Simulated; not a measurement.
# La4CuLiO8, PBE: a self-consistent calculation at fixed positions

Program: an electronic-structure code (development build), plane waves with its own PAW datasets. The cell is a slab in vacuum. It was generated, and needn't be a real material.

## Input

Lengths are in Å, energies in eV and positions fractional. Keys for the starting density, mixing and convergence are left out.

```yaml
crystal:
  lattice:
    - [5.377869, 0.0, 0.0]
    - [-2.737299, 8.637073, 0.0]
    - [0.0, 0.0, 20.62729226]
  atoms:
    - { symbol: La, position: [0.398174, 0.781099, 0.44039872] }
    - { symbol: La, position: [0.770259, 0.530785, 0.53244654] }
    - { symbol: La, position: [0.999942, 0.009852, 0.53718967] }
    - { symbol: La, position: [0.164674, 0.325619, 0.41945438] }
    - { symbol: Cu, position: [0.131675, 0.359398, 0.58792459] }
    - { symbol: Li, position: [0.600535, 0.17545, 0.481262] }
    - { symbol: O, position: [0.917753, 0.293536, 0.53484094] }
    - { symbol: O, position: [0.273457, 0.0948, 0.43756399] }
    - { symbol: O, position: [0.369645, 0.277942, 0.52808263] }
    - { symbol: O, position: [0.807278, 0.069441, 0.43592955] }
    - { symbol: O, position: [0.313257, 0.59634, 0.50995676] }
    - { symbol: O, position: [0.894551, 0.758596, 0.44696356] }
    - { symbol: O, position: [0.672887, 0.376183, 0.41207541] }
    - { symbol: O, position: [0.491599, 0.966953, 0.55887848] }
kpoints:
  mp_grid: { grid: [4, 2, 1], shift: [0.0, 0.0, 0.0] }
magnetization:
  spin_polarized: false
scf:
  occupations: { method: fermi_dirac, width: 0.0352 }
  lower_state_search: "off"
hamiltonian:
  pseudopotentials: { kind: paw }
  xc: pbe
efield:
  axis: 3
  dipole_correction: true
  amplitude: 0.151
basis:
  ecutwfc: 420
```

## Result

- Free energy: -36374.4947 eV per cell, -2598.1782 eV per atom (its zero depends on the PAW datasets)
- Energy extrapolated to zero smearing: -36374.4674 eV per cell
- Valence electrons: 114
- k-points at the start of the run: 6
- Spin: not polarised

Electrons near each atom are the smooth valence density's integral over a sphere (radii in Å: La 1.40, Cu 1.40, Li 1.40, O 0.95). The spheres may overlap, only waves up to 11 Å⁻¹ are summed, and the values aren't ionic charges.

| Atom | Electrons |
|---|---|
| La 1 | 8.20 |
| La 2 | 8.09 |
| La 3 | 8.12 |
| La 4 | 8.13 |
| Cu 5 | 19.54 |
| Li 6 | 3.75 |
| O 7 | 5.83 |
| O 8 | 5.49 |
| O 9 | 5.54 |
| O 10 | 5.49 |
| O 11 | 5.60 |
| O 12 | 5.49 |
| O 13 | 5.44 |
| O 14 | 5.42 |

Long-wave Fourier components of the smooth valence density, as the integral over the cell of the density times exp(-iG·r), in electrons:

| h k l | d, Å | Re | Im |
|---|---|---|---|
| 0 0 1 | 20.627 | -104 | 0.16 |
| 0 0 2 | 10.314 | 78.4 | -0.78 |
| 0 1 0 | 8.637 | -7.68 | -25.6 |
| 0 1 1 | 7.967 | 11.4 | 17.0 |
| 0 1 -1 | 7.967 | 0.89 | 27.1 |
| 0 0 3 | 6.876 | -44.0 | 2.00 |
| 0 1 2 | 6.622 | -11.9 | -3.73 |
| 0 1 -2 | 6.622 | 7.20 | -21.8 |
| 0 1 3 | 5.379 | 10.2 | -9.99 |
| 0 1 -3 | 5.379 | -14.0 | 12.2 |
| 0 0 4 | 5.157 | 10.4 | -3.52 |
| 1 -1 0 | 5.143 | 4.24 | 17.9 |
| 1 0 0 | 5.127 | 11.7 | -12.9 |
| 1 -1 1 | 4.990 | -12.0 | -15.5 |

This state isn't known to be the ground state.
